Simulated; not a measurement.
# HSnGaCa, PBE with spin-orbit coupling: a self-consistent calculation at fixed positions

Program: an electronic-structure code (development build), plane waves with its own PAW datasets. The cell is strained, with displaced atoms. It was generated, and needn't be a real material.

## Input

Lengths are in Å, energies in eV and positions fractional. Keys for the starting density, mixing and convergence are left out.

```yaml
crystal:
  lattice:
    - [2.144297, 3.763327, -0.019588]
    - [-2.192805, 3.791333, -0.133998]
    - [0.129613, -0.100456, 5.197369]
  atoms:
    - { symbol: H, position: [0.665385, 0.669359, 0.974613] }
    - { symbol: Sn, position: [0.332121, 0.328533, 0.452158] }
    - { symbol: Ga, position: [0.664295, 0.654623, 0.612092] }
    - { symbol: Ca, position: [0.001523, 0.996821, 0.994146] }
kpoints:
  mp_grid: { grid: [5, 5, 4], shift: [0.0, 0.5, 0.0] }
magnetization:
  noncollinear: true
  spin_orbit: true
scf:
  occupations: { method: fermi_dirac, width: 0.0209 }
hamiltonian:
  pseudopotentials: { kind: paw_fr }
  xc: pbe
basis:
  ecutwfc: 420
```

## Result

- Free energy: -11643.6454 eV per cell, -2910.9114 eV per atom (its zero depends on the PAW datasets)
- Energy extrapolated to zero smearing: -11643.6454 eV per cell
- Valence electrons: 38
- k-points at the start of the run: 51
- Spin: spinor wavefunctions, with every site's spin moment under 0.01 μB

Electrons near each atom are the smooth valence density's integral over a sphere (radii in Å: H 0.66, Sn 1.40, Ga 1.40, Ca 1.40). The spheres may overlap, only waves up to 11 Å⁻¹ are summed, and the values aren't ionic charges.

| Atom | Electrons |
|---|---|
| H 1 | 0.62 |
| Sn 2 | 12.40 |
| Ga 3 | 12.16 |
| Ca 4 | 8.36 |

Long-wave Fourier components of the smooth valence density, as its integral over the cell times exp(-iG·r), in electrons:

| h k l | d, Å | Re | Im |
|---|---|---|---|
| 0 0 1 | 5.189 | -10.8 | 4.36 |
| 0 1 0 | 3.776 | -4.18 | 0.63 |
| 1 1 0 | 3.775 | -3.34 | -1.59 |
| 1 0 0 | 3.740 | -3.89 | 0.88 |
| 0 1 -1 | 3.151 | 20.6 | 4.07 |
| 1 1 -1 | 3.111 | 4.94 | 0.04 |
| 1 0 1 | 3.070 | 5.46 | -0.20 |
| 1 0 -1 | 2.999 | 19.8 | 3.02 |
| 1 1 1 | 2.997 | 19.7 | -1.85 |
| 0 1 1 | 2.965 | 5.62 | -0.17 |
| 0 0 2 | 2.595 | 12.7 | -3.71 |
| 0 1 -2 | 2.205 | -7.93 | -5.51 |
| 1 2 0 | 2.187 | 17.7 | 1.73 |
| 1 1 -2 | 2.178 | 10.0 | 1.02 |

This state isn't known to be the ground state.
